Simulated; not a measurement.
# Fe4F11, a composed functional: a self-consistent calculation at fixed positions

Program: an electronic-structure code (development build), plane waves with its own PAW datasets. The cell is a crystal's, with a point defect. It was generated, and needn't be a real material.

## Input

Lengths are in Å, energies in eV and positions fractional. Keys for the starting density, mixing and convergence are left out.

```yaml
crystal:
  lattice:
    - [-0.004689, 5.318617, 5.308336]
    - [5.281816, 0.000855, 5.302792]
    - [5.28631, 5.317567, -0.003639]
  atoms:
    - { symbol: Fe, position: [0.006894, 0.000168, 0.003024], spin: 4.0 }
    - { symbol: Fe, position: [0.490588, 0.012463, 0.999042], spin: 4.0 }
    - { symbol: Fe, position: [0.007187, 0.000644, 0.484371], spin: 4.0 }
    - { symbol: Fe, position: [0.003491, 0.489841, 0.987055], spin: 4.0 }
    - { symbol: F, position: [0.937245, 0.307393, 0.307372] }
    - { symbol: F, position: [0.074788, 0.70461, 0.045268] }
    - { symbol: F, position: [0.316802, 0.933132, 0.942188] }
    - { symbol: F, position: [0.696582, 0.057289, 0.683507] }
    - { symbol: F, position: [0.313217, 0.9383, 0.315305] }
    - { symbol: F, position: [0.062064, 0.063175, 0.678482] }
    - { symbol: F, position: [0.938091, 0.30765, 0.929848] }
    - { symbol: F, position: [0.675, 0.705691, 0.056818] }
    - { symbol: F, position: [0.307338, 0.308158, 0.942171] }
    - { symbol: F, position: [0.689607, 0.054332, 0.061587] }
    - { symbol: F, position: [0.935154, 0.926868, 0.317119] }
kpoints:
  mp_grid: { grid: [3, 3, 3], shift: [0.5, 0.5, 0.0] }
magnetization:
  spin_polarized: true
scf:
  occupations: { method: fermi_dirac, width: 0.1284 }
hamiltonian:
  pseudopotentials: { kind: paw }
  xc: { exchange: { slater: 0.63, pbe: 0.37 }, correlation: pbesol }
basis:
  ecutwfc: 420
```

## Result

- Free energy: -26457.7078 eV per cell, -1763.8472 eV per atom (its zero depends on the PAW datasets)
- Energy extrapolated to zero smearing: -26457.5245 eV per cell
- Valence electrons: 141
- k-points at the start of the run: 14
- Spin: collinear
- Total spin moment of the cell: about -0.6 μB

Electrons near each atom are the smooth valence density's integral over a sphere (radii in Å: Fe 1.40, F 0.96). The spheres may overlap, only waves up to 11 Å⁻¹ are summed, and the values aren't ionic charges. The spin moments are the program's own, from other spheres that don't overlap.

| Atom | Electrons | Spin moment, μB |
|---|---|---|
| Fe 1 | 15.74 | -3.72 |
| Fe 2 | 15.82 | -3.73 |
| Fe 3 | 15.62 | 3.59 |
| Fe 4 | 15.29 | 3.49 |
| F 5 | 6.65 | 0.23 |
| F 6 | 6.65 | -0.09 |
| F 7 | 6.68 | -0.20 |
| F 8 | 6.65 | 0.00 |
| F 9 | 6.67 | 0.02 |
| F 10 | 6.64 | 0.02 |
| F 11 | 6.69 | 0.01 |
| F 12 | 6.64 | -0.04 |
| F 13 | 6.70 | -0.01 |
| F 14 | 6.66 | -0.19 |
| F 15 | 6.67 | 0.00 |

Long-wave Fourier components of the smooth valence density, as its integral over the cell times exp(-iG·r), in electrons:

| h k l | d, Å | Re | Im |
|---|---|---|---|
| 1 0 0 | 6.129 | 43.3 | -0.15 |
| 0 0 1 | 6.127 | 52.3 | -6.01 |
| 1 1 1 | 6.121 | -43.2 | -0.60 |
| 0 1 0 | 6.120 | 54.4 | -7.00 |
| 1 0 1 | 5.318 | -1.42 | -7.73 |
| 1 1 0 | 5.307 | 0.61 | -8.13 |
| 0 1 1 | 5.286 | 5.14 | 0.26 |
| 2 1 1 | 3.757 | 16.7 | -1.91 |
| 0 1 -1 | 3.756 | -14.9 | 2.27 |
| 1 -1 0 | 3.749 | -4.69 | 4.60 |
| 1 1 2 | 3.749 | 5.38 | 2.60 |
| 1 0 -1 | 3.749 | -5.68 | 1.81 |
| 1 2 1 | 3.742 | 4.16 | 8.15 |
| 2 0 1 | 3.205 | 22.9 | -5.76 |

This state isn't known to be the ground state.
